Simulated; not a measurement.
# Pd4F2, HSE06: a self-consistent calculation at fixed positions

Program: an electronic-structure code (development build), plane waves with its own PAW datasets. The cell is a known structure type with other elements put in, at an estimated volume. It was generated, and needn't be a real material.

## Input

Lengths are in Å, energies in eV and positions fractional. Keys for the starting density, mixing and convergence are left out.

```yaml
crystal:
  lattice:
    - [0.0, 3.299125, 3.299125]
    - [3.299125, 0.0, 3.299125]
    - [3.299125, 3.299125, 0.0]
  atoms:
    - { symbol: Pd, position: [0.625, 0.625, 0.625] }
    - { symbol: Pd, position: [0.125, 0.625, 0.625] }
    - { symbol: Pd, position: [0.625, 0.625, 0.125] }
    - { symbol: Pd, position: [0.625, 0.125, 0.625] }
    - { symbol: F, position: [0.0, 0.0, 0.0] }
    - { symbol: F, position: [0.25, 0.25, 0.25] }
kpoints:
  mp_grid: { grid: [3, 3, 3], shift: [0, 0, 0] }
magnetization:
  spin_polarized: false
scf:
  occupations: { method: fermi_dirac }
hamiltonian:
  pseudopotentials: { kind: paw }
  xc: hse06
basis:
  ecutwfc: 420
```

## Result

The hybrid ran on the mesh above. Its free energy and density were then corrected to a 5×5×5 mesh, by adding the change that a PBE run showed between the two meshes.

- Free energy: -29506.1817 eV per cell, -4917.6970 eV per atom (its zero depends on the PAW datasets)
- Valence electrons: 86
- k-points at the start of the run: 4
- Spin: not polarised

Electrons near each atom are the smooth valence density's integral over a sphere (radii in Å: Pd 1.40, F 0.96). The spheres may overlap, only waves up to 11 Å⁻¹ are summed, and the values aren't ionic charges.

| Atom | Electrons |
|---|---|
| Pd 1 | 18.06 |
| Pd 2 | 18.06 |
| Pd 3 | 18.06 |
| Pd 4 | 18.06 |
| F 5 | 6.63 |
| F 6 | 6.63 |

Long-wave Fourier components of the smooth valence density, as its integral over the cell times exp(-iG·r), in electrons:

| h k l | d, Å | Re | Im |
|---|---|---|---|
| 0 0 1 | 3.809 | -13.1 | 13.1 |
| 0 1 0 | 3.809 | -13.1 | 13.1 |
| 1 0 0 | 3.809 | -13.1 | 13.1 |
| 1 1 1 | 3.809 | -13.1 | -13.1 |
| 0 1 -1 | 2.333 | 9.29 | 0.00 |
| 1 0 -1 | 2.333 | 9.29 | 0.00 |
| 1 1 2 | 2.333 | 9.29 | 0.00 |
| 1 2 1 | 2.333 | 9.29 | 0.00 |
| 1 -1 0 | 2.333 | 9.29 | 0.00 |
| 2 1 1 | 2.333 | 9.29 | 0.00 |
| 0 1 2 | 1.989 | 14.4 | 14.4 |
| 0 2 1 | 1.989 | 14.4 | 14.4 |
| 1 0 2 | 1.989 | 14.4 | 14.4 |
| 1 2 2 | 1.989 | 14.4 | -14.4 |

This state isn't known to be the ground state.
